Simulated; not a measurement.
# O3, r2SCAN: a self-consistent calculation at fixed positions

Program: an electronic-structure code (development build), plane waves with its own PAW datasets. The cell is a known structure type with other elements put in, then strained and with its atoms displaced. It was generated, and needn't be a real material.

## Input

Lengths are in Å, energies in eV and positions fractional. Keys for the starting density, mixing and convergence are left out.

```yaml
crystal:
  lattice:
    - [-0.011151, 2.124781, 2.110438]
    - [2.102708, -0.003317, 2.102604]
    - [2.11084, 2.125079, -0.011449]
  atoms:
    - { symbol: O, position: [0.358512, 0.300369, 0.215708] }
    - { symbol: O, position: [0.734051, 0.767997, 0.791263] }
    - { symbol: O, position: [0.052243, 0.930973, 0.041621] }
kpoints:
  mp_grid: { grid: [7, 7, 7], shift: [0.5, 0.0, 0.5] }
magnetization:
  spin_polarized: false
scf:
  occupations: { method: fermi_dirac }
  lower_state_search: "off"
hamiltonian:
  pseudopotentials: { kind: paw }
  xc: r2scan
basis:
  ecutwfc: 500
```

## Result

- Free energy: -1688.6126 eV per cell, -562.8709 eV per atom (its zero depends on the PAW datasets)
- Energy extrapolated to zero smearing: -1688.5872 eV per cell
- Valence electrons: 18
- k-points at the start of the run: 172
- Spin: not polarised

Electrons near each atom are the smooth valence density's integral over a sphere (radii in Å: O 0.95). The spheres may overlap, only waves up to 11 Å⁻¹ are summed, and the values aren't ionic charges.

| Atom | Electrons |
|---|---|
| O 1 | 5.54 |
| O 2 | 5.46 |
| O 3 | 5.51 |

Long-wave Fourier components of the smooth valence density, as its integral over the cell times exp(-iG·r), in electrons:

| h k l | d, Å | Re | Im |
|---|---|---|---|
| 0 0 1 | 2.452 | 5.12 | -0.90 |
| 1 0 0 | 2.452 | 0.77 | -0.37 |
| 0 1 0 | 2.440 | 2.54 | 1.48 |
| 1 1 1 | 2.434 | 5.02 | -1.53 |
| 1 0 1 | 2.127 | -3.31 | 0.23 |
| 0 1 1 | 2.112 | -2.98 | 1.93 |
| 1 1 0 | 2.112 | -1.85 | 2.98 |
| 1 0 -1 | 1.500 | 4.63 | -0.86 |
| 0 1 -1 | 1.500 | 4.76 | 0.46 |
| 1 -1 0 | 1.500 | 4.90 | -1.62 |
| 1 1 2 | 1.498 | 4.42 | -2.45 |
| 2 1 1 | 1.497 | 3.63 | -2.91 |
| 1 2 1 | 1.487 | 4.17 | -1.81 |
| 1 0 2 | 1.282 | 0.61 | -0.83 |

This state isn't known to be the ground state.
